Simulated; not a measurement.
# Ga4CaBaO8, r2SCAN: a self-consistent calculation at fixed positions

Program: an electronic-structure code (development build), plane waves with its own PAW datasets. The cell is a slab in vacuum. It was generated, and needn't be a real material.

## Input

Lengths are in Å, energies in eV and positions fractional. Keys for the starting density, mixing and convergence are left out.

```yaml
crystal:
  lattice:
    - [6.339893, 0.0, 0.0]
    - [2.249489, -4.851089, 0.0]
    - [0.0, 0.0, 17.412549]
  atoms:
    - { symbol: Ga, position: [0.073809, 0.534812, 0.072794] }
    - { symbol: Ga, position: [0.864941, 0.128684, 0.102811] }
    - { symbol: Ga, position: [0.465624, 0.324484, 0.224562] }
    - { symbol: Ga, position: [0.336791, 0.908117, 0.316623] }
    - { symbol: Ca, position: [0.482779, 0.838463, 0.087195] }
    - { symbol: Ba, position: [0.923436, 0.663336, 0.267125] }
    - { symbol: O, position: [0.110801, 0.194976, 0.066349] }
    - { symbol: O, position: [0.844649, 0.812468, 0.088169] }
    - { symbol: O, position: [0.463327, 0.005208, 0.224057] }
    - { symbol: O, position: [0.380136, 0.512765, 0.307603] }
    - { symbol: O, position: [0.685888, 0.353971, 0.037179] }
    - { symbol: O, position: [0.263228, 0.556841, 0.138764] }
    - { symbol: O, position: [0.087349, 0.156396, 0.329133] }
    - { symbol: O, position: [0.70799, 0.351143, 0.189573] }
kpoints:
  mp_grid: { grid: [3, 4, 1], shift: [0.5, 0.0, 0.0] }
magnetization:
  spin_polarized: false
scf:
  occupations: { method: fermi_dirac, width: 0.033 }
  lower_state_search: "off"
hamiltonian:
  pseudopotentials: { kind: paw }
  xc: r2scan
basis:
  ecutwfc: 500
```

## Result

- Free energy: -27498.8571 eV per cell, -1964.2041 eV per atom (its zero depends on the PAW datasets)
- Energy extrapolated to zero smearing: -27498.8519 eV per cell
- Valence electrons: 120
- k-points at the start of the run: 7
- Spin: not polarised

Electrons near each atom are the smooth valence density's integral over a sphere (radii in Å: Ga 1.40, Ca 1.40, Ba 1.40, O 0.95). The spheres may overlap, only waves up to 11 Å⁻¹ are summed, and the values aren't ionic charges.

| Atom | Electrons |
|---|---|
| Ga 1 | 14.33 |
| Ga 2 | 13.84 |
| Ga 3 | 14.23 |
| Ga 4 | 13.21 |
| Ca 5 | 8.40 |
| Ba 6 | 7.32 |
| O 7 | 5.82 |
| O 8 | 5.99 |
| O 9 | 5.80 |
| O 10 | 5.74 |
| O 11 | 5.71 |
| O 12 | 5.80 |
| O 13 | 5.77 |
| O 14 | 5.80 |

Long-wave Fourier components of the smooth valence density, as the integral over the cell of the density times exp(-iG·r), in electrons:

| h k l | d, Å | Re | Im |
|---|---|---|---|
| 0 0 1 | 17.413 | 44.3 | -86.0 |
| 0 0 2 | 8.706 | -19.7 | -37.5 |
| 0 0 3 | 5.804 | 8.94 | -16.6 |
| 1 0 0 | 5.752 | -2.65 | -8.19 |
| 1 0 1 | 5.461 | -0.37 | 20.9 |
| 1 0 -1 | 5.461 | 20.0 | 2.51 |
| 0 1 0 | 4.851 | -3.14 | -9.52 |
| 1 1 0 | 4.847 | 4.42 | 1.02 |
| 1 0 2 | 4.799 | 37.1 | 3.73 |
| 1 0 -2 | 4.799 | 6.35 | 19.5 |
| 0 1 1 | 4.673 | -13.6 | -5.54 |
| 0 1 -1 | 4.673 | -0.81 | -7.20 |
| 1 1 1 | 4.669 | 3.66 | 4.38 |
| 1 1 -1 | 4.669 | -1.36 | 11.2 |

This state isn't known to be the ground state.
